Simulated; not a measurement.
# TbBO3BrBi2, a composed functional: a self-consistent calculation at fixed positions

Program: an electronic-structure code (development build), plane waves with its own PAW datasets. The cell is a crystal's, with a point defect. It was generated, and needn't be a real material.

## Input

Lengths are in Å, energies in eV and positions fractional. Keys for the starting density, mixing and convergence are left out.

```yaml
crystal:
  lattice:
    - [4.072374, 0.002267, 0.00884]
    - [0.002267, 3.977826, 0.041461]
    - [0.020861, 0.097849, 8.822045]
  atoms:
    - { symbol: Tb, position: [0.001467, 0.033453, 0.00707] }
    - { symbol: B, position: [0.511962, 0.01767, 0.853539] }
    - { symbol: O, position: [0.009201, 0.507762, 0.834707] }
    - { symbol: O, position: [0.492482, 0.992741, 0.164582] }
    - { symbol: O, position: [0.984047, 0.479683, 0.156467] }
    - { symbol: Br, position: [0.976515, 0.984167, 0.501635] }
    - { symbol: Bi, position: [0.492472, 0.506996, 0.718895] }
    - { symbol: Bi, position: [0.46584, 0.511028, 0.275994] }
kpoints:
  mp_grid: { grid: [5, 5, 2], shift: [0.5, 0.5, 0.0] }
magnetization:
  spin_polarized: false
scf:
  occupations: { method: fermi_dirac }
  lower_state_search: "off"
hamiltonian:
  pseudopotentials: { kind: paw }
  xc: { exchange: pbe, correlation: none }
basis:
  ecutwfc: 420
```

## Result

- Free energy: -38917.9543 eV per cell, -4864.7443 eV per atom (its zero depends on the PAW datasets)
- Energy extrapolated to zero smearing: -38917.7216 eV per cell
- Valence electrons: 77
- k-points at the start of the run: 26
- Spin: not polarised

Electrons near each atom are the smooth valence density's integral over a sphere (radii in Å: Tb 1.40, B 1.15, O 0.95, Br 1.40, Bi 1.40). The spheres may overlap, only waves up to 11 Å⁻¹ are summed, and the values aren't ionic charges.

| Atom | Electrons |
|---|---|
| Tb 1 | 16.93 |
| B 2 | 2.70 |
| O 3 | 5.63 |
| O 4 | 5.68 |
| O 5 | 5.68 |
| Br 6 | 6.09 |
| Bi 7 | 12.89 |
| Bi 8 | 12.70 |

Long-wave Fourier components of the smooth valence density, as its integral over the cell times exp(-iG·r), in electrons:

| h k l | d, Å | Re | Im |
|---|---|---|---|
| 0 0 1 | 8.820 | 17.2 | -3.39 |
| 0 0 2 | 4.410 | -8.39 | -4.87 |
| 1 0 0 | 4.072 | 1.57 | -1.96 |
| 0 1 0 | 3.977 | -5.17 | -1.74 |
| 1 0 1 | 3.704 | 13.3 | 1.97 |
| 1 0 -1 | 3.691 | 15.6 | -2.34 |
| 0 1 1 | 3.655 | 10.5 | -7.16 |
| 0 1 -1 | 3.597 | 11.0 | 0.06 |
| 1 0 2 | 2.999 | 28.3 | 4.04 |
| 0 1 2 | 2.986 | 29.5 | -5.91 |
| 1 0 -2 | 2.985 | 26.6 | 0.45 |
| 0 0 3 | 2.940 | 1.98 | -1.37 |
| 0 1 -2 | 2.922 | 30.0 | 0.21 |
| 1 1 0 | 2.847 | 13.9 | -1.39 |

This state isn't known to be the ground state.
